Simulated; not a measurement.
# Sc2, r2SCAN: a self-consistent calculation at fixed positions

Program: an electronic-structure code (development build), plane waves with its own PAW datasets. The cell is a known structure type with other elements put in, then strained and with its atoms displaced. It was generated, and needn't be a real material.

## Input

Lengths are in Å, energies in eV and positions fractional. Keys for the starting density, mixing and convergence are left out.

```yaml
crystal:
  lattice:
    - [1.550161, 2.745874, -0.008917]
    - [-1.613167, 2.78225, -0.04175]
    - [0.051883, -0.046226, 5.026634]
  atoms:
    - { symbol: Sc, position: [0.379621, 0.318097, 0.225819] }
    - { symbol: Sc, position: [0.773078, 0.646453, 0.788351] }
kpoints:
  mp_grid: { grid: [7, 6, 4], shift: [0.5, 0.5, 0.0] }
magnetization:
  spin_polarized: false
scf:
  occupations: { method: fermi_dirac }
  lower_state_search: "off"
hamiltonian:
  pseudopotentials: { kind: paw }
  xc: r2scan
basis:
  ecutwfc: 500
```

## Result

- Free energy: -4280.7266 eV per cell, -2140.3633 eV per atom (its zero depends on the PAW datasets)
- Energy extrapolated to zero smearing: -4280.6680 eV per cell
- Valence electrons: 22
- k-points at the start of the run: 84
- Spin: not polarised

Electrons near each atom are the smooth valence density's integral over a sphere (radii in Å: Sc 1.40). The spheres may overlap, only waves up to 11 Å⁻¹ are summed, and the values aren't ionic charges.

| Atom | Electrons |
|---|---|
| Sc 1 | 9.64 |
| Sc 2 | 9.64 |

Long-wave Fourier components of the smooth valence density, as its integral over the cell times exp(-iG·r), in electrons:

| h k l | d, Å | Re | Im |
|---|---|---|---|
| 0 0 1 | 5.025 | 3.47 | -0.15 |
| 0 1 0 | 2.772 | -5.95 | -0.67 |
| 1 1 0 | 2.763 | -6.96 | 2.69 |
| 1 0 0 | 2.718 | -3.37 | 1.75 |
| 0 0 2 | 2.513 | -9.76 | 0.87 |
| 0 1 -1 | 2.455 | 7.58 | 1.19 |
| 1 1 -1 | 2.440 | -8.57 | 2.88 |
| 1 1 1 | 2.403 | 5.85 | -2.56 |
| 0 1 1 | 2.400 | -9.52 | -0.64 |
| 1 0 1 | 2.400 | -8.70 | 5.03 |
| 1 0 -1 | 2.382 | 7.87 | -3.66 |
| 0 1 -2 | 1.887 | 5.96 | 1.21 |
| 1 1 -2 | 1.876 | 2.32 | -0.66 |
| 1 0 2 | 1.853 | -0.26 | 0.17 |

This state isn't known to be the ground state.
